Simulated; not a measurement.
# BaMgP2O6, a composed functional: a self-consistent calculation at fixed positions

Program: an electronic-structure code (development build), plane waves with its own PAW datasets. The cell is a known structure type with other elements put in, then strained and with its atoms displaced. It was generated, and needn't be a real material.

## Input

Lengths are in Å, energies in eV and positions fractional. Keys for the starting density, mixing and convergence are left out.

```yaml
crystal:
  lattice:
    - [5.33722, 0.003845, -0.006337]
    - [-2.665281, 4.612386, 0.008651]
    - [-2.674561, 1.543231, 5.942685]
  atoms:
    - { symbol: Ba, position: [0.999869, 0.003091, 0.998087] }
    - { symbol: Mg, position: [0.495532, 0.50095, 0.496009] }
    - { symbol: P, position: [0.24342, 0.761713, 0.722634] }
    - { symbol: P, position: [0.754865, 0.242355, 0.268071] }
    - { symbol: O, position: [0.43751, 0.675397, 0.722276] }
    - { symbol: O, position: [0.327399, 0.041268, 0.72135] }
    - { symbol: O, position: [0.949367, 0.558818, 0.723621] }
    - { symbol: O, position: [0.668697, 0.43805, 0.277734] }
    - { symbol: O, position: [0.053381, 0.334961, 0.277728] }
    - { symbol: O, position: [0.565746, 0.954671, 0.280965] }
kpoints:
  mp_grid: { grid: [4, 4, 3], shift: [0.5, 0.5, 0.5] }
magnetization:
  spin_polarized: false
scf:
  occupations: { method: fermi_dirac, width: 0.1195 }
  lower_state_search: "off"
hamiltonian:
  pseudopotentials: { kind: paw }
  xc: { exchange: r2scan, correlation: pbe }
basis:
  ecutwfc: 500
```

## Result

- Free energy: -12821.1175 eV per cell, -1282.1118 eV per atom (its zero depends on the PAW datasets)
- Energy extrapolated to zero smearing: -12821.0417 eV per cell
- Valence electrons: 66
- k-points at the start of the run: 24
- Spin: not polarised

Electrons near each atom are the smooth valence density's integral over a sphere (radii in Å: Ba 1.40, Mg 1.40, P 1.39, O 0.95). The spheres may overlap, only waves up to 11 Å⁻¹ are summed, and the values aren't ionic charges.

| Atom | Electrons |
|---|---|
| Ba 1 | 7.33 |
| Mg 2 | 8.95 |
| P 3 | 11.77 |
| P 4 | 11.44 |
| O 5 | 6.17 |
| O 6 | 6.18 |
| O 7 | 6.08 |
| O 8 | 6.12 |
| O 9 | 6.09 |
| O 10 | 6.16 |

Long-wave Fourier components of the smooth valence density, as its integral over the cell times exp(-iG·r), in electrons:

| h k l | d, Å | Re | Im |
|---|---|---|---|
| 0 0 1 | 5.938 | -8.49 | -0.18 |
| 1 0 0 | 4.474 | -7.00 | -0.22 |
| 1 -1 -1 | 4.473 | -6.98 | 0.29 |
| 0 1 0 | 4.464 | -6.84 | 0.08 |
| 1 0 -1 | 4.105 | -0.89 | 0.08 |
| 0 1 1 | 4.101 | -1.56 | 0.21 |
| 1 -1 0 | 4.094 | -1.34 | 0.29 |
| 1 -1 -2 | 3.211 | 24.4 | -0.36 |
| 1 0 1 | 3.206 | 24.2 | 0.74 |
| 0 1 -1 | 3.200 | 24.2 | -0.91 |
| 0 0 2 | 2.969 | -17.9 | 0.45 |
| 0 1 2 | 2.823 | 3.29 | -0.50 |
| 1 0 -2 | 2.823 | 3.37 | 0.23 |
| 1 -1 1 | 2.816 | 3.44 | -0.75 |

This state isn't known to be the ground state.
